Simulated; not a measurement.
# Pb, PBE: a self-consistent calculation at fixed positions

Program: an electronic-structure code (development build), plane waves with its own PAW datasets. The system is an isolated atom, molecule or cluster in a periodic box.

## Input

Lengths are in Å, energies in eV and positions fractional. Keys for the starting density, mixing and convergence are left out.

```yaml
crystal:
  lattice:
    - [8.774611, 0.0, 0.0]
    - [0.0, 8.31497, 0.0]
    - [0.0, 0.0, 6.094967]
  atoms:
    - { symbol: Pb, position: [0.891677, 0.960444, 0.371311] }
kpoints:
  mp_grid: { grid: [1, 1, 1], shift: [0.0, 0.0, 0.0] }
magnetization:
  spin_polarized: false
scf:
  occupations: { method: fermi_dirac }
  lower_state_search: "off"
hamiltonian:
  pseudopotentials: { kind: paw }
  xc: pbe
basis:
  ecutwfc: 420
```

## Result

- Free energy: -11903.1520 eV per cell, -11903.1520 eV per atom (its zero depends on the PAW datasets)
- Energy extrapolated to zero smearing: -11902.9755 eV per cell
- Valence electrons: 14
- k-points at the start of the run: 1
- Spin: not polarised

Electrons near each atom are the smooth valence density's integral over a sphere (radii in Å: Pb 1.40). The spheres may overlap, only waves up to 11 Å⁻¹ are summed, and the values aren't ionic charges.

| Atom | Electrons |
|---|---|
| Pb 1 | 11.84 |

Long-wave Fourier components of the smooth valence density, as its integral over the cell times exp(-iG·r), in electrons:

| h k l | d, Å | Re | Im |
|---|---|---|---|
| 1 0 0 | 8.775 | 9.87 | 7.99 |
| 0 1 0 | 8.315 | 12.2 | 3.09 |
| 0 0 1 | 6.095 | -8.14 | -8.53 |
| 1 1 0 | 6.035 | 6.89 | 9.22 |
| 1 -1 0 | 6.035 | 10.5 | 4.82 |
| 1 0 1 | 5.006 | -0.89 | -10.8 |
| 1 0 -1 | 5.006 | -10.8 | 1.39 |
| 0 1 1 | 4.916 | -5.29 | -9.37 |
| 0 1 -1 | 4.916 | -9.12 | 5.72 |
| 2 0 0 | 4.387 | 2.06 | 9.68 |
| 1 1 1 | 4.289 | 1.66 | -9.82 |
| 1 1 -1 | 4.289 | -9.89 | -1.20 |
| 1 -1 1 | 4.289 | -3.23 | -9.42 |
| 1 -1 -1 | 4.289 | -9.27 | 3.66 |

This state isn't known to be the ground state.
